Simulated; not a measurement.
# SrO6GeTe, PBE: a self-consistent calculation at fixed positions

Program: an electronic-structure code (development build), plane waves with its own PAW datasets. The cell is a slab in vacuum. It was generated, and needn't be a real material.

## Input

Lengths are in Å, energies in eV and positions fractional. Keys for the starting density, mixing and convergence are left out.

```yaml
crystal:
  lattice:
    - [5.08983, 0.0, 0.0]
    - [0.053647, -5.386579, 0.0]
    - [0.0, 0.0, 20.03145069]
  atoms:
    - { symbol: Sr, position: [0.444512, 0.989942, 0.57566728] }
    - { symbol: O, position: [0.622271, 0.323879, 0.49299636] }
    - { symbol: O, position: [0.100483, 0.313975, 0.42782567] }
    - { symbol: O, position: [0.054202, 0.311727, 0.57423864] }
    - { symbol: O, position: [0.26071, 0.67323, 0.4885952] }
    - { symbol: O, position: [0.766428, 0.699727, 0.43544578] }
    - { symbol: O, position: [0.787989, 0.679537, 0.56721941] }
    - { symbol: Ge, position: [0.941576, 0.504854, 0.5012978] }
    - { symbol: Te, position: [0.416874, 0.516845, 0.42433272] }
kpoints:
  mp_grid: { grid: [4, 4, 1], shift: [0.5, 0.5, 0.0] }
magnetization:
  spin_polarized: false
scf:
  occupations: { method: cold, width: 0.0704 }
  lower_state_search: "off"
hamiltonian:
  pseudopotentials: { kind: paw }
  xc: pbe
efield:
  axis: 3
  dipole_correction: true
  amplitude: 0.232
basis:
  ecutwfc: 420
```

## Result

- Free energy: -18218.1930 eV per cell, -2024.2437 eV per atom (its zero depends on the PAW datasets)
- Energy extrapolated to zero smearing: -18218.1946 eV per cell
- Valence electrons: 76
- k-points at the start of the run: 8
- Spin: not polarised

Electrons near each atom are the smooth valence density's integral over a sphere (radii in Å: Sr 1.40, O 0.95, Ge 1.40, Te 1.40). The spheres may overlap, only waves up to 11 Å⁻¹ are summed, and the values aren't ionic charges.

| Atom | Electrons |
|---|---|
| Sr 1 | 7.94 |
| O 2 | 5.70 |
| O 3 | 5.65 |
| O 4 | 5.49 |
| O 5 | 5.94 |
| O 6 | 5.61 |
| O 7 | 5.56 |
| Ge 8 | 14.62 |
| Te 9 | 15.00 |

Long-wave Fourier components of the smooth valence density, as its integral over the cell times exp(-iG·r), in electrons:

| h k l | d, Å | Re | Im |
|---|---|---|---|
| 0 0 1 | 20.032 | -70.1 | -3.26 |
| 0 0 2 | 10.016 | 54.2 | 5.78 |
| 0 0 3 | 6.677 | -33.0 | -7.11 |
| 0 1 0 | 5.387 | -31.0 | 2.10 |
| 0 1 1 | 5.202 | 29.9 | 6.73 |
| 0 1 -1 | 5.202 | 28.6 | -10.9 |
| 1 0 0 | 5.090 | 0.83 | -0.23 |
| 0 0 4 | 5.008 | 12.0 | 7.20 |
| 1 0 1 | 4.933 | -4.22 | 2.62 |
| 1 0 -1 | 4.933 | 1.06 | -3.32 |
| 0 1 2 | 4.744 | -25.7 | -13.2 |
| 0 1 -2 | 4.744 | -23.5 | 17.1 |
| 1 0 2 | 4.537 | 8.13 | -3.33 |
| 1 0 -2 | 4.537 | -1.06 | 7.01 |

This state isn't known to be the ground state.
